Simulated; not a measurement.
# Sn8Co4, PBE: a self-consistent calculation at fixed positions

Program: an electronic-structure code (development build), plane waves with its own PAW datasets. The cell is strained, with displaced atoms. It was generated, and needn't be a real material.

## Input

Lengths are in Å, energies in eV and positions fractional. Keys for the starting density, mixing and convergence are left out.

```yaml
crystal:
  lattice:
    - [-6.529894, -0.128299, 5.578905]
    - [3.221793, -3.23345, 2.813941]
    - [3.293065, 3.247695, 2.747425]
  atoms:
    - { symbol: Sn, position: [0.419988, 0.931102, 0.180984] }
    - { symbol: Sn, position: [0.948533, 0.43596, 0.739624] }
    - { symbol: Sn, position: [0.318419, 0.498163, 0.843817] }
    - { symbol: Sn, position: [0.81508, 0.010464, 0.307728] }
    - { symbol: Sn, position: [0.084331, 0.583238, 0.256571] }
    - { symbol: Sn, position: [0.559369, 0.046218, 0.73664] }
    - { symbol: Sn, position: [0.178493, 0.985226, 0.667581] }
    - { symbol: Sn, position: [0.69815, 0.496536, 0.175249] }
    - { symbol: Co, position: [0.117559, 0.128622, 0.112148] }
    - { symbol: Co, position: [0.62326, 0.63605, 0.609742] }
    - { symbol: Co, position: [0.382696, 0.391939, 0.382206] }
    - { symbol: Co, position: [0.882985, 0.849347, 0.906338] }
kpoints:
  mp_grid: { grid: [2, 4, 4], shift: [0.0, 0.5, 0.5] }
magnetization:
  spin_polarized: false
scf:
  occupations: { method: fermi_dirac }
  lower_state_search: "off"
hamiltonian:
  pseudopotentials: { kind: paw }
  xc: pbe
basis:
  ecutwfc: 420
```

## Result

- Free energy: -68697.2326 eV per cell, -5724.7694 eV per atom (its zero depends on the PAW datasets)
- Energy extrapolated to zero smearing: -68697.1101 eV per cell
- Valence electrons: 180
- k-points at the start of the run: 16
- Spin: not polarised

Electrons near each atom are the smooth valence density's integral over a sphere (radii in Å: Sn 1.40, Co 1.39). The spheres may overlap, only waves up to 11 Å⁻¹ are summed, and the values aren't ionic charges.

| Atom | Electrons |
|---|---|
| Sn 1 | 12.26 |
| Sn 2 | 12.28 |
| Sn 3 | 12.27 |
| Sn 4 | 12.27 |
| Sn 5 | 12.31 |
| Sn 6 | 12.31 |
| Sn 7 | 12.23 |
| Sn 8 | 12.27 |
| Co 9 | 16.63 |
| Co 10 | 16.49 |
| Co 11 | 16.52 |
| Co 12 | 16.62 |

Long-wave Fourier components of the smooth valence density, as its integral over the cell times exp(-iG·r), in electrons:

| h k l | d, Å | Re | Im |
|---|---|---|---|
| 1 0 0 | 8.480 | 1.69 | -2.80 |
| 0 1 0 | 5.147 | -1.61 | 5.94 |
| 0 0 1 | 5.141 | 5.66 | -2.44 |
| 1 0 -1 | 4.647 | 29.7 | -0.53 |
| 1 -1 0 | 4.547 | 31.1 | 0.55 |
| 1 1 0 | 4.267 | -9.26 | 0.00 |
| 2 0 0 | 4.240 | 2.51 | -0.12 |
| 0 1 1 | 4.230 | 3.38 | 2.30 |
| 1 0 1 | 4.181 | 13.4 | -3.31 |
| 1 -1 -1 | 4.047 | -1.39 | 0.45 |
| 1 1 1 | 3.569 | -0.44 | -7.48 |
| 2 0 -1 | 3.480 | -2.79 | 0.97 |
| 2 -1 0 | 3.394 | 1.92 | -1.24 |
| 2 -1 -1 | 3.261 | 31.7 | 2.88 |

This state isn't known to be the ground state.
